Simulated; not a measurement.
# ReO6Ba2Ca, PBE: a self-consistent calculation at fixed positions

Program: an electronic-structure code (development build), plane waves with its own PAW datasets. The cell matches entry 1529017 of the Crystallography Open Database, at 1.022 times its volume per atom. It carries a charge of -2 e.

## Input

Lengths are in Å, energies in eV and positions fractional. Keys for the starting density, mixing and convergence are left out.

```yaml
crystal:
  lattice:
    - [0.0, 4.215912, 4.215912]
    - [4.215912, 0.0, 4.215912]
    - [4.215912, 4.215912, 0.0]
  atoms:
    - { symbol: Re, position: [0.0, 0.0, 0.0] }
    - { symbol: O, position: [0.767, 0.233, 0.233] }
    - { symbol: O, position: [0.233, 0.767, 0.233] }
    - { symbol: O, position: [0.233, 0.767, 0.767] }
    - { symbol: O, position: [0.767, 0.233, 0.767] }
    - { symbol: O, position: [0.233, 0.233, 0.767] }
    - { symbol: O, position: [0.767, 0.767, 0.233] }
    - { symbol: Ba, position: [0.25, 0.25, 0.25] }
    - { symbol: Ba, position: [0.75, 0.75, 0.75] }
    - { symbol: Ca, position: [0.5, 0.5, 0.5] }
kpoints:
  mp_grid: { grid: [4, 4, 4], shift: [0.0, 0.0, 0.0] }
magnetization:
  spin_polarized: false
scf:
  occupations: { method: fermi_dirac }
  lower_state_search: "off"
hamiltonian:
  pseudopotentials: { kind: paw }
  xc: pbe
total_charge: -2
basis:
  ecutwfc: 420
```

## Result

- Free energy: -27975.2381 eV per cell, -2797.5238 eV per atom (its zero depends on the PAW datasets)
- Energy extrapolated to zero smearing: -27975.1319 eV per cell
- Valence electrons: 83
- k-points at the start of the run: 8
- Spin: not polarised

Electrons near each atom are the smooth valence density's integral over a sphere (radii in Å: Re 1.40, O 0.95, Ba 1.40, Ca 1.40). The spheres may overlap, only waves up to 11 Å⁻¹ are summed, and the values aren't ionic charges.

| Atom | Electrons |
|---|---|
| Re 1 | 14.67 |
| O 2 | 5.74 |
| O 3 | 5.74 |
| O 4 | 5.74 |
| O 5 | 5.74 |
| O 6 | 5.74 |
| O 7 | 5.74 |
| Ba 8 | 7.46 |
| Ba 9 | 7.46 |
| Ca 10 | 9.00 |

Long-wave Fourier components of the smooth valence density, as the integral over the cell of the density times exp(-iG·r), in electrons:

| h k l | d, Å | Re | Im |
|---|---|---|---|
| 0 0 1 | 4.868 | 7.31 | 0.00 |
| 0 1 0 | 4.868 | 7.31 | 0.00 |
| 1 0 0 | 4.868 | 7.31 | 0.00 |
| 1 1 1 | 4.868 | 7.31 | 0.00 |
| 0 1 1 | 4.216 | 17.7 | 0.00 |
| 1 0 1 | 4.216 | 17.7 | 0.00 |
| 1 1 0 | 4.216 | 17.7 | 0.00 |
| 0 1 -1 | 2.981 | 11.8 | 0.00 |
| 1 0 -1 | 2.981 | 11.8 | 0.00 |
| 1 1 2 | 2.981 | 11.8 | 0.00 |
| 1 2 1 | 2.981 | 11.8 | 0.00 |
| 1 -1 0 | 2.981 | 11.8 | 0.00 |
| 2 1 1 | 2.981 | 11.8 | 0.00 |
| 1 1 -1 | 2.542 | 1.04 | 0.00 |

This state isn't known to be the ground state.
